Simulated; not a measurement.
# Ca2As4, PBE: a self-consistent calculation at fixed positions

Program: an electronic-structure code (development build), plane waves with its own PAW datasets. The cell is a known structure type with other elements put in, then strained and with its atoms displaced. It was generated, and needn't be a real material.

## Input

Lengths are in Å, energies in eV and positions fractional. Keys for the starting density, mixing and convergence are left out.

```yaml
crystal:
  lattice:
    - [5.654442, 0.029309, 0.024839]
    - [0.033525, 6.481274, 0.014802]
    - [0.013828, 0.007204, 3.187671]
  atoms:
    - { symbol: Ca, position: [0.002912, 0.995028, 0.987693] }
    - { symbol: Ca, position: [0.484995, 0.497315, 0.503991] }
    - { symbol: As, position: [0.167505, 0.36905, 0.964028] }
    - { symbol: As, position: [0.827632, 0.633007, 0.991951] }
    - { symbol: As, position: [0.665256, 0.117527, 0.508329] }
    - { symbol: As, position: [0.321573, 0.850914, 0.481873] }
kpoints:
  mp_grid: { grid: [3, 3, 6], shift: [0.5, 0.0, 0.0] }
magnetization:
  spin_polarized: false
scf:
  occupations: { method: fermi_dirac }
  lower_state_search: "off"
hamiltonian:
  pseudopotentials: { kind: paw }
  xc: pbe
basis:
  ecutwfc: 420
```

## Result

- Free energy: -23055.7455 eV per cell, -3842.6242 eV per atom (its zero depends on the PAW datasets)
- Energy extrapolated to zero smearing: -23055.6998 eV per cell
- Valence electrons: 80
- k-points at the start of the run: 28
- Spin: not polarised

Electrons near each atom are the smooth valence density's integral over a sphere (radii in Å: Ca 1.40, As 1.40). The spheres may overlap, only waves up to 11 Å⁻¹ are summed, and the values aren't ionic charges.

| Atom | Electrons |
|---|---|
| Ca 1 | 9.13 |
| Ca 2 | 9.14 |
| As 3 | 14.15 |
| As 4 | 14.08 |
| As 5 | 14.06 |
| As 6 | 14.15 |

Long-wave Fourier components of the smooth valence density, as its integral over the cell times exp(-iG·r), in electrons:

| h k l | d, Å | Re | Im |
|---|---|---|---|
| 0 1 0 | 6.481 | -0.26 | 2.05 |
| 1 0 0 | 5.654 | 0.32 | -1.26 |
| 1 1 0 | 4.282 | -0.85 | 1.85 |
| 1 -1 0 | 4.239 | -1.17 | 1.73 |
| 0 2 0 | 3.240 | 8.04 | 0.21 |
| 0 0 1 | 3.188 | -0.22 | 2.85 |
| 0 1 1 | 2.865 | -12.6 | -2.56 |
| 0 1 -1 | 2.855 | -17.5 | 1.07 |
| 2 0 0 | 2.827 | -10.4 | -0.37 |
| 1 2 0 | 2.824 | 33.4 | 3.86 |
| 1 -2 0 | 2.799 | -33.2 | 1.20 |
| 1 0 1 | 2.787 | 28.7 | 2.87 |
| 1 0 -1 | 2.766 | 28.5 | -0.70 |
| 2 1 0 | 2.601 | -22.3 | -4.40 |

This state isn't known to be the ground state.
